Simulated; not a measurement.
# Pr3Bi4F3, PBE +U: a self-consistent calculation at fixed positions

Program: an electronic-structure code (development build), plane waves with its own PAW datasets. The cell is a stack of two films. It was generated, and needn't be a real material.

## Input

Lengths are in Å, energies in eV and positions fractional. Keys for the starting density, mixing and convergence are left out.

```yaml
crystal:
  lattice:
    - [4.46864, -0.02541, 0.062248]
    - [2.256326, -3.942186, 0.041343]
    - [0.222256, -0.042134, 15.633582]
  atoms:
    - { symbol: Pr, position: [0.033458, 0.299588, 0.187749], spin: 2.0 }
    - { symbol: Pr, position: [0.327511, 0.72219, 0.444399], spin: -2.0 }
    - { symbol: Pr, position: [0.707848, 0.027653, 0.72143], spin: 2.0 }
    - { symbol: Bi, position: [0.359216, 0.744838, 0.059688], spin: 0.0 }
    - { symbol: Bi, position: [0.652036, 0.017528, 0.333436], spin: 0.0 }
    - { symbol: Bi, position: [0.962816, 0.395815, 0.587728], spin: 0.0 }
    - { symbol: F, position: [0.027143, 0.320756, 0.809295], spin: 0.0 }
    - { symbol: F, position: [0.619926, 0.964955, 0.920801], spin: 0.0 }
    - { symbol: Bi, position: [0.043589, 0.30974, 0.963424], spin: 0.0 }
    - { symbol: F, position: [0.327326, 0.685099, 0.872362], spin: 0.0 }
kpoints:
  mp_grid: { grid: [5, 5, 2], shift: [0.0, 0.5, 0.0] }
magnetization:
  spin_polarized: true
scf:
  occupations: { method: fermi_dirac }
hamiltonian:
  pseudopotentials: { kind: paw }
  xc: pbe
  hubbard:
    projectors: all-electron-ortho-atomic
    sites: [{ species: Pr, l: f, u_eff: 2.1 }]
basis:
  ecutwfc: 420
```

## Result

- Free energy: -72817.5020 eV per cell, -7281.7502 eV per atom (its zero depends on the PAW datasets)
- Energy extrapolated to zero smearing: -72817.4400 eV per cell
- Valence electrons: 120
- k-points at the start of the run: 26
- Spin: collinear
- Total spin moment of the cell: about 2.3 μB

Electrons near each atom are the smooth valence density's integral over a sphere (radii in Å: Pr 1.40, Bi 1.40, F 0.96). The spheres may overlap, only waves up to 11 Å⁻¹ are summed, and the values aren't ionic charges. The spin moments are the program's own, from other spheres that don't overlap.

| Atom | Electrons | Spin moment, μB |
|---|---|---|
| Pr 1 | 10.37 | 2.08 |
| Pr 2 | 10.38 | -2.07 |
| Pr 3 | 10.23 | 2.23 |
| Bi 4 | 13.09 | -0.01 |
| Bi 5 | 13.06 | 0.00 |
| Bi 6 | 12.99 | -0.01 |
| F 7 | 6.64 | -0.01 |
| F 8 | 6.66 | -0.01 |
| Bi 9 | 12.66 | 0.00 |
| F 10 | 6.61 | -0.01 |

Long-wave Fourier components of the smooth valence density, as its integral over the cell times exp(-iG·r), in electrons:

| h k l | d, Å | Re | Im |
|---|---|---|---|
| 0 0 1 | 15.629 | 12.3 | 4.23 |
| 0 0 2 | 7.814 | 9.92 | 9.00 |
| 0 0 3 | 5.210 | 8.16 | 4.27 |
| 0 1 0 | 3.929 | 2.76 | -5.94 |
| 0 0 4 | 3.907 | -5.85 | -0.18 |
| 1 1 0 | 3.902 | -9.13 | -16.7 |
| 1 0 0 | 3.865 | 7.65 | -3.12 |
| 0 1 1 | 3.815 | 5.22 | -5.14 |
| 1 1 1 | 3.810 | 0.55 | -16.3 |
| 0 1 -1 | 3.806 | -6.04 | 5.03 |
| 1 0 1 | 3.771 | -3.68 | -3.39 |
| 1 1 -1 | 3.762 | -0.81 | -7.44 |
| 1 0 -1 | 3.733 | 4.60 | -20.1 |
| 1 1 2 | 3.530 | -5.87 | -16.4 |

This state isn't known to be the ground state. An open f shell has many self-consistent states, and a run often ends in a higher one.
